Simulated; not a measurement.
# CuZr2Ge3, a composed functional: a self-consistent calculation at fixed positions

Program: an electronic-structure code (development build), plane waves with its own PAW datasets. The cell is a known structure type with other elements put in, at an estimated volume. It was generated, and needn't be a real material.

## Input

Lengths are in Å, energies in eV and positions fractional. Keys for the starting density, mixing and convergence are left out.

```yaml
crystal:
  lattice:
    - [3.56842864, 0.0, 0.0]
    - [0.0, 3.56842864, 0.0]
    - [0.0, 0.0, 7.87609856]
  atoms:
    - { symbol: Cu, position: [0.0, 0.0, 0.0] }
    - { symbol: Zr, position: [0.0, 0.5, 0.7365] }
    - { symbol: Zr, position: [0.5, 0.0, 0.2635] }
    - { symbol: Ge, position: [0.5, 0.5, 0.0] }
    - { symbol: Ge, position: [0.0, 0.5, 0.3835] }
    - { symbol: Ge, position: [0.5, 0.0, 0.6165] }
kpoints:
  mp_grid: { grid: [5, 5, 3], shift: [0.5, 0.5, 0.5] }
magnetization:
  spin_polarized: false
scf:
  occupations: { method: gaussian, width: 0.0306 }
  lower_state_search: "off"
hamiltonian:
  pseudopotentials: { kind: paw }
  xc: { exchange: r2scan, correlation: pbesol }
basis:
  ecutwfc: 500
```

## Result

- Free energy: -27964.8288 eV per cell, -4660.8048 eV per atom (its zero depends on the PAW datasets)
- Energy extrapolated to zero smearing: -27964.8272 eV per cell
- Valence electrons: 85
- k-points at the start of the run: 12
- Spin: not polarised

Electrons near each atom are the smooth valence density's integral over a sphere (radii in Å: Cu 1.40, Zr 1.40, Ge 1.40). The spheres may overlap, only waves up to 11 Å⁻¹ are summed, and the values aren't ionic charges.

| Atom | Electrons |
|---|---|
| Cu 1 | 18.80 |
| Zr 2 | 10.23 |
| Zr 3 | 10.23 |
| Ge 4 | 13.33 |
| Ge 5 | 13.25 |
| Ge 6 | 13.25 |

Long-wave Fourier components of the smooth valence density, as its integral over the cell times exp(-iG·r), in electrons:

| h k l | d, Å | Re | Im |
|---|---|---|---|
| 0 0 1 | 7.876 | 9.94 | 0.00 |
| 0 0 2 | 3.938 | 14.2 | 0.00 |
| 0 1 0 | 3.568 | 4.91 | 0.00 |
| 1 0 0 | 3.568 | 4.91 | 0.00 |
| 0 1 1 | 3.250 | 4.87 | 0.74 |
| 0 1 -1 | 3.250 | 4.87 | -0.74 |
| 1 0 1 | 3.250 | 4.87 | -0.74 |
| 1 0 -1 | 3.250 | 4.87 | 0.74 |
| 0 1 2 | 2.644 | 4.73 | -16.2 |
| 0 1 -2 | 2.644 | 4.73 | 16.2 |
| 1 0 2 | 2.644 | 4.73 | 16.2 |
| 1 0 -2 | 2.644 | 4.73 | -16.2 |
| 0 0 3 | 2.625 | 35.7 | 0.00 |
| 1 1 0 | 2.523 | -4.60 | 0.00 |

This state isn't known to be the ground state.
